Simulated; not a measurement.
# K2OsH2Yb4, PBE: a self-consistent calculation at fixed positions

Program: an electronic-structure code (development build), plane waves with its own PAW datasets. The cell is a known structure type with other elements put in, then strained and with its atoms displaced. It was generated, and needn't be a real material.

## Input

Lengths are in Å, energies in eV and positions fractional. Keys for the starting density, mixing and convergence are left out.

```yaml
crystal:
  lattice:
    - [-3.307618, 3.321471, 4.161774]
    - [3.312099, -3.299738, 4.147994]
    - [3.314543, 3.306663, -4.144415]
  atoms:
    - { symbol: K, position: [0.719224, 0.24, 0.482793] }
    - { symbol: K, position: [0.226115, 0.740672, 0.498349] }
    - { symbol: Os, position: [0.001767, 0.01019, 0.016814] }
    - { symbol: H, position: [0.185375, 0.195043, 0.979664] }
    - { symbol: H, position: [0.806174, 0.811687, 0.016995] }
    - { symbol: Yb, position: [0.247128, 0.245047, 0.482523] }
    - { symbol: Yb, position: [0.230748, 0.753969, 0.994558] }
    - { symbol: Yb, position: [0.757631, 0.760524, 0.53528] }
    - { symbol: Yb, position: [0.768585, 0.233534, 0.985154] }
kpoints:
  mp_grid: { grid: [4, 4, 4], shift: [0.5, 0.5, 0.5] }
magnetization:
  spin_polarized: true
  magnetic_field: 354.48
scf:
  occupations: { method: fermi_dirac }
hamiltonian:
  pseudopotentials: { kind: paw }
  xc: pbe
basis:
  ecutwfc: 420
```

## Result

- Free energy: -69659.3181 eV per cell, -7739.9242 eV per atom (its zero depends on the PAW datasets)
- Energy extrapolated to zero smearing: -69659.1679 eV per cell
- Valence electrons: 132
- k-points at the start of the run: 32
- Spin: collinear
- Total spin moment of the cell: about 0.3 μB

Electrons near each atom are the smooth valence density's integral over a sphere (radii in Å: K 1.40, Os 1.40, H 0.66, Yb 1.40). The spheres may overlap, only waves up to 11 Å⁻¹ are summed, and the values aren't ionic charges. The spin moments are the program's own, from other spheres that don't overlap.

| Atom | Electrons | Spin moment, μB |
|---|---|---|
| K 1 | 8.08 | 0.01 |
| K 2 | 8.08 | 0.01 |
| Os 3 | 16.55 | 0.01 |
| H 4 | 0.66 | 0.00 |
| H 5 | 0.69 | 0.00 |
| Yb 6 | 22.75 | 0.04 |
| Yb 7 | 22.60 | 0.04 |
| Yb 8 | 22.64 | 0.03 |
| Yb 9 | 22.85 | 0.04 |

Long-wave Fourier components of the smooth valence density, as its integral over the cell times exp(-iG·r), in electrons:

| h k l | d, Å | Re | Im |
|---|---|---|---|
| 1 0 0 | 5.195 | 20.0 | -0.19 |
| 0 1 0 | 5.184 | 18.6 | -0.81 |
| 1 0 -1 | 5.178 | 24.9 | 1.09 |
| 0 1 -1 | 5.168 | 20.7 | 0.69 |
| 0 0 1 | 4.691 | 1.35 | 2.64 |
| 1 -1 0 | 4.681 | 1.65 | 0.83 |
| 1 1 -1 | 4.155 | 75.2 | -1.73 |
| 1 -1 1 | 3.314 | -46.2 | 2.30 |
| 1 -1 -1 | 3.313 | -45.4 | 3.61 |
| 1 1 0 | 3.117 | 18.5 | 4.13 |
| 2 0 -1 | 3.112 | 19.3 | 6.41 |
| 1 1 -2 | 3.103 | 19.1 | -3.02 |
| 0 2 -1 | 3.103 | 18.6 | 0.67 |
| 1 0 1 | 2.798 | 6.21 | -0.18 |

This state isn't known to be the ground state.
